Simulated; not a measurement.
# Ni4Cd2, a composed functional: a self-consistent calculation at fixed positions

Program: an electronic-structure code (development build), plane waves with its own PAW datasets. The cell is a known structure type with other elements put in, then strained and with its atoms displaced. It was generated, and needn't be a real material.

## Input

Lengths are in Å, energies in eV and positions fractional. Keys for the starting density, mixing and convergence are left out.

```yaml
crystal:
  lattice:
    - [0.036945, 3.631728, 3.505095]
    - [3.511991, 0.098479, 3.443562]
    - [3.551401, 3.609604, 0.05907]
  atoms:
    - { symbol: Ni, position: [0.619232, 0.625159, 0.633362] }
    - { symbol: Ni, position: [0.119788, 0.636031, 0.627745] }
    - { symbol: Ni, position: [0.619184, 0.620452, 0.142397] }
    - { symbol: Ni, position: [0.635053, 0.13679, 0.615853] }
    - { symbol: Cd, position: [0.993722, 0.989943, 0.006074] }
    - { symbol: Cd, position: [0.247577, 0.242519, 0.24236] }
kpoints:
  mp_grid: { grid: [5, 5, 5], shift: [0.0, 0.0, 0.0] }
magnetization:
  spin_polarized: false
scf:
  occupations: { method: fermi_dirac, width: 0.0677 }
  lower_state_search: "off"
hamiltonian:
  pseudopotentials: { kind: paw }
  xc: { exchange: r2scan, correlation: pbe }
basis:
  ecutwfc: 500
```

## Result

- Free energy: -39913.7120 eV per cell, -6652.2853 eV per atom (its zero depends on the PAW datasets)
- Energy extrapolated to zero smearing: -39913.6389 eV per cell
- Valence electrons: 112
- k-points at the start of the run: 63
- Spin: not polarised

Electrons near each atom are the smooth valence density's integral over a sphere (radii in Å: Ni 1.38, Cd 1.40). The spheres may overlap, only waves up to 11 Å⁻¹ are summed, and the values aren't ionic charges.

| Atom | Electrons |
|---|---|
| Ni 1 | 17.72 |
| Ni 2 | 17.73 |
| Ni 3 | 17.74 |
| Ni 4 | 17.75 |
| Cd 5 | 18.67 |
| Cd 6 | 18.71 |

Long-wave Fourier components of the smooth valence density, as its integral over the cell times exp(-iG·r), in electrons:

| h k l | d, Å | Re | Im |
|---|---|---|---|
| 1 1 1 | 4.125 | -9.32 | -3.10 |
| 1 0 0 | 4.070 | -5.34 | 6.69 |
| 0 0 1 | 4.034 | -6.18 | 4.25 |
| 0 1 0 | 3.975 | -5.50 | 6.52 |
| 1 0 1 | 3.569 | 0.55 | -0.96 |
| 0 1 1 | 3.513 | -0.56 | -1.02 |
| 1 1 0 | 3.443 | 3.93 | 0.48 |
| 1 1 2 | 2.531 | 23.6 | 3.79 |
| 2 1 1 | 2.522 | 23.3 | 0.86 |
| 1 -1 0 | 2.477 | 23.2 | -1.48 |
| 1 0 -1 | 2.461 | 23.0 | -2.26 |
| 1 2 1 | 2.457 | 22.8 | 3.67 |
| 0 1 -1 | 2.437 | 23.0 | 1.06 |
| 2 1 2 | 2.176 | 26.9 | -26.0 |

This state isn't known to be the ground state.
